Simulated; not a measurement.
# Cl6Sc2, a composed functional: a self-consistent calculation at fixed positions

Program: an electronic-structure code (development build), plane waves with its own PAW datasets. The cell is strained, with displaced atoms. It was generated, and needn't be a real material.

## Input

Lengths are in Å, energies in eV and positions fractional. Keys for the starting density, mixing and convergence are left out.

```yaml
crystal:
  lattice:
    - [3.201998, 5.415796, 0.021527]
    - [-3.266213, 5.452871, 0.086713]
    - [-0.039111, -3.564873, 5.799393]
  atoms:
    - { symbol: Cl, position: [0.086388, 0.42008, 0.242077] }
    - { symbol: Cl, position: [0.756145, 0.085991, 0.259879] }
    - { symbol: Cl, position: [0.428153, 0.748921, 0.263339] }
    - { symbol: Cl, position: [0.91232, 0.590079, 0.754727] }
    - { symbol: Cl, position: [0.252385, 0.935152, 0.764272] }
    - { symbol: Cl, position: [0.593945, 0.23171, 0.739768] }
    - { symbol: Sc, position: [0.325343, 0.33279, 0.996771] }
    - { symbol: Sc, position: [0.668325, 0.660753, 0.007182] }
kpoints:
  mp_grid: { grid: [4, 4, 3], shift: [0.0, 0.5, 0.0] }
magnetization:
  spin_polarized: false
scf:
  occupations: { method: fermi_dirac }
  lower_state_search: "off"
hamiltonian:
  pseudopotentials: { kind: paw }
  xc:
    exchange: { pbe: { weight: 1.0, kappa: 1.13, mu: 0.1787 } }
    correlation: pbesol
basis:
  ecutwfc: 420
```

## Result

- Free energy: -10725.8427 eV per cell, -1340.7303 eV per atom (its zero depends on the PAW datasets)
- Energy extrapolated to zero smearing: -10725.8427 eV per cell
- Valence electrons: 64
- k-points at the start of the run: 24
- Spin: not polarised

Electrons near each atom are the smooth valence density's integral over a sphere (radii in Å: Cl 1.28, Sc 1.40). The spheres may overlap, only waves up to 11 Å⁻¹ are summed, and the values aren't ionic charges.

| Atom | Electrons |
|---|---|
| Cl 1 | 6.24 |
| Cl 2 | 6.18 |
| Cl 3 | 6.20 |
| Cl 4 | 6.21 |
| Cl 5 | 6.22 |
| Cl 6 | 6.18 |
| Sc 7 | 9.43 |
| Sc 8 | 9.37 |

Long-wave Fourier components of the smooth valence density, as the integral over the cell of the density times exp(-iG·r), in electrons:

| h k l | d, Å | Re | Im |
|---|---|---|---|
| 0 0 1 | 5.834 | 17.7 | -0.23 |
| 0 1 0 | 5.364 | -7.94 | -0.55 |
| 1 0 0 | 5.262 | -8.14 | 0.59 |
| 1 1 -1 | 5.160 | -9.07 | -0.20 |
| 1 0 -1 | 4.690 | -6.97 | -1.19 |
| 1 1 0 | 4.657 | -9.21 | -0.51 |
| 0 1 -1 | 4.650 | -9.41 | -1.17 |
| 0 1 1 | 3.491 | -6.55 | 0.99 |
| 1 0 1 | 3.419 | -5.34 | -0.67 |
| 1 1 -2 | 3.375 | -6.70 | -1.07 |
| 1 -1 0 | 3.233 | 1.85 | 0.23 |
| 1 2 -1 | 3.176 | 1.69 | 1.35 |
| 2 1 -1 | 3.145 | 1.33 | 1.51 |
| 1 1 1 | 2.969 | -7.15 | -1.14 |

This state isn't known to be the ground state.
